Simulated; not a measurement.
# Ta2F7SrLi2, r2SCAN: a self-consistent calculation at fixed positions

Program: an electronic-structure code (development build), plane waves with its own PAW datasets. The cell is a known structure type with other elements put in, then strained and with its atoms displaced. It was generated, and needn't be a real material.

## Input

Lengths are in Å, energies in eV and positions fractional. Keys for the starting density, mixing and convergence are left out.

```yaml
crystal:
  lattice:
    - [0.024285, 4.001134, -0.165539]
    - [4.21374, 0.024285, 0.082837]
    - [1.928167, 2.394087, -9.893434]
  atoms:
    - { symbol: Ta, position: [0.359209, 0.414767, 0.237755] }
    - { symbol: Ta, position: [0.643338, 0.649095, 0.76333] }
    - { symbol: F, position: [0.319269, 0.250706, 0.443919] }
    - { symbol: F, position: [0.690156, 0.688993, 0.565821] }
    - { symbol: F, position: [0.552178, 0.112474, 0.811022] }
    - { symbol: F, position: [0.109387, 0.514381, 0.814651] }
    - { symbol: F, position: [0.447902, 0.942688, 0.188744] }
    - { symbol: F, position: [0.915487, 0.398022, 0.203318] }
    - { symbol: Sr, position: [0.024018, 0.965068, 0.006766] }
    - { symbol: F, position: [0.543731, 0.511152, 0.988195] }
    - { symbol: Li, position: [0.75124, 0.201418, 0.487073] }
    - { symbol: Li, position: [0.234414, 0.697253, 0.502125] }
kpoints:
  mp_grid: { grid: [5, 4, 2], shift: [0.5, 0.5, 0.5] }
magnetization:
  spin_polarized: false
scf:
  occupations: { method: fermi_dirac }
  lower_state_search: "off"
hamiltonian:
  pseudopotentials: { kind: paw }
  xc: r2scan
basis:
  ecutwfc: 500
```

## Result

- Free energy: -29526.4303 eV per cell, -2460.5359 eV per atom (its zero depends on the PAW datasets)
- Energy extrapolated to zero smearing: -29526.2715 eV per cell
- Valence electrons: 91
- k-points at the start of the run: 20
- Spin: not polarised

Electrons near each atom are the smooth valence density's integral over a sphere (radii in Å: Ta 1.40, F 0.96, Sr 1.40, Li 1.40). The spheres may overlap, only waves up to 11 Å⁻¹ are summed, and the values aren't ionic charges.

| Atom | Electrons |
|---|---|
| Ta 1 | 11.49 |
| Ta 2 | 11.35 |
| F 3 | 6.77 |
| F 4 | 6.79 |
| F 5 | 6.78 |
| F 6 | 6.79 |
| F 7 | 6.77 |
| F 8 | 6.84 |
| Sr 9 | 8.00 |
| F 10 | 6.74 |
| Li 11 | 2.92 |
| Li 12 | 2.84 |

Long-wave Fourier components of the smooth valence density, as its integral over the cell times exp(-iG·r), in electrons:

| h k l | d, Å | Re | Im |
|---|---|---|---|
| 0 0 1 | 9.822 | 9.23 | 0.08 |
| 0 0 2 | 4.911 | -11.1 | 1.41 |
| 0 1 0 | 4.152 | -15.8 | -0.91 |
| 0 1 1 | 4.084 | -13.0 | -0.09 |
| 1 0 1 | 3.974 | -12.1 | -0.92 |
| 1 0 0 | 3.852 | -16.2 | 0.00 |
| 0 1 -1 | 3.608 | 13.9 | 2.06 |
| 1 0 2 | 3.537 | 13.5 | -0.36 |
| 0 1 2 | 3.479 | 17.8 | 0.50 |
| 1 0 -1 | 3.293 | 14.1 | 1.36 |
| 0 0 3 | 3.274 | -21.1 | 2.20 |
| 0 1 -2 | 2.931 | -0.32 | 3.90 |
| 1 0 3 | 2.920 | 4.36 | 2.34 |
| 1 1 1 | 2.918 | 8.88 | -3.77 |

This state isn't known to be the ground state.
